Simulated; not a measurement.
# MoC, r2SCAN with spin-orbit coupling: a self-consistent calculation at fixed positions

Program: an electronic-structure code (development build), plane waves with its own PAW datasets. The cell is a known structure type with other elements put in, at an estimated volume. It was generated, and needn't be a real material.

## Input

Lengths are in Å, energies in eV and positions fractional. Keys for the starting density, mixing and convergence are left out.

```yaml
crystal:
  lattice:
    - [0.0, 2.22627, 2.22627]
    - [2.22627, 0.0, 2.22627]
    - [2.22627, 2.22627, 0.0]
  atoms:
    - { symbol: Mo, position: [0.0, 0.0, 0.0] }
    - { symbol: C, position: [0.5, 0.5, 0.5] }
kpoints:
  mp_grid: { grid: [7, 7, 7], shift: [0.0, 0.0, 0.0] }
magnetization:
  noncollinear: true
  spin_orbit: true
scf:
  occupations: { method: fermi_dirac }
hamiltonian:
  pseudopotentials: { kind: paw_fr }
  xc: r2scan
basis:
  ecutwfc: 500
```

## Result

- Free energy: -5213.1501 eV per cell, -2606.5751 eV per atom (its zero depends on the PAW datasets)
- Energy extrapolated to zero smearing: -5213.1296 eV per cell
- Valence electrons: 18
- k-points at the start of the run: 20
- Spin: spinor wavefunctions, with every site's spin moment under 0.01 μB

Electrons near each atom are the smooth valence density's integral over a sphere (radii in Å: Mo 1.40, C 1.06). The spheres may overlap, only waves up to 11 Å⁻¹ are summed, and the values aren't ionic charges.

| Atom | Electrons |
|---|---|
| Mo 1 | 12.86 |
| C 2 | 3.95 |

Long-wave Fourier components of the smooth valence density, as its integral over the cell times exp(-iG·r), in electrons:

| h k l | d, Å | Re | Im |
|---|---|---|---|
| 0 0 1 | 2.571 | 4.44 | 0.00 |
| 0 1 0 | 2.571 | 4.44 | 0.00 |
| 1 0 0 | 2.571 | 4.44 | 0.00 |
| 1 1 1 | 2.571 | 4.44 | 0.00 |
| 0 1 1 | 2.226 | 6.72 | 0.00 |
| 1 0 1 | 2.226 | 6.72 | 0.00 |
| 1 1 0 | 2.226 | 6.72 | 0.00 |
| 0 1 -1 | 1.574 | 3.05 | 0.00 |
| 1 0 -1 | 1.574 | 3.05 | 0.00 |
| 1 1 2 | 1.574 | 3.05 | 0.00 |
| 1 2 1 | 1.574 | 3.05 | 0.00 |
| 1 -1 0 | 1.574 | 3.05 | 0.00 |
| 2 1 1 | 1.574 | 3.05 | 0.00 |
| 0 1 2 | 1.343 | 1.29 | 0.00 |

This state isn't known to be the ground state.
